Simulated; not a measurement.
# BiF2, r2SCAN: a self-consistent calculation at fixed positions

Program: an electronic-structure code (development build), plane waves with its own PAW datasets. The system is an isolated atom, molecule or cluster in a periodic box.

## Input

Lengths are in Å, energies in eV and positions fractional. Keys for the starting density, mixing and convergence are left out.

```yaml
crystal:
  lattice:
    - [8.770692, 0.0, 0.0]
    - [0.0, 11.785325, 0.0]
    - [0.0, 0.0, 8.193087]
  atoms:
    - { symbol: Bi, position: [0.501251699, 0.498182582, 0.500327961], spin: 1.0 }
    - { symbol: F, position: [0.528398652, 0.340553495, 0.487840541] }
    - { symbol: F, position: [0.471601348, 0.659446505, 0.512159459] }
kpoints:
  mp_grid: { grid: [1, 1, 1], shift: [0.0, 0.0, 0.0] }
magnetization:
  spin_polarized: true
scf:
  occupations: { method: fermi_dirac }
hamiltonian:
  pseudopotentials: { kind: paw }
  xc: r2scan
basis:
  ecutwfc: 500
```

## Result

- Free energy: -14026.6550 eV per cell, -4675.5517 eV per atom (its zero depends on the PAW datasets)
- Energy extrapolated to zero smearing: -14026.5858 eV per cell
- Valence electrons: 29
- k-points at the start of the run: 1
- Spin: collinear
- Total spin moment of the cell: about 1.0 μB

Electrons near each atom are the smooth valence density's integral over a sphere (radii in Å: Bi 1.40, F 0.96). The spheres may overlap, only waves up to 11 Å⁻¹ are summed, and the values aren't ionic charges. The spin moments are the program's own, from other spheres that don't overlap.

| Atom | Electrons | Spin moment, μB |
|---|---|---|
| Bi 1 | 13.13 | 0.04 |
| F 2 | 6.80 | 0.04 |
| F 3 | 6.77 | 0.04 |

Long-wave Fourier components of the smooth valence density, as its integral over the cell times exp(-iG·r), in electrons:

| h k l | d, Å | Re | Im |
|---|---|---|---|
| 0 1 0 | 11.785 | -21.4 | -0.13 |
| 1 0 0 | 8.771 | -27.1 | 0.10 |
| 0 0 1 | 8.193 | -27.1 | 0.03 |
| 1 1 0 | 7.036 | 22.0 | 0.03 |
| 1 -1 0 | 7.036 | 17.8 | -0.22 |
| 0 1 1 | 6.727 | 19.0 | 0.10 |
| 0 1 -1 | 6.727 | 20.8 | 0.15 |
| 1 0 1 | 5.987 | 25.6 | -0.12 |
| 1 0 -1 | 5.987 | 25.2 | -0.07 |
| 0 2 0 | 5.893 | 6.20 | 0.25 |
| 1 1 1 | 5.338 | -19.9 | 0.00 |
| 1 1 -1 | 5.338 | -21.4 | -0.05 |
| 1 -1 1 | 5.338 | -17.6 | 0.23 |
| 1 -1 -1 | 5.338 | -15.7 | 0.18 |

This state isn't known to be the ground state.
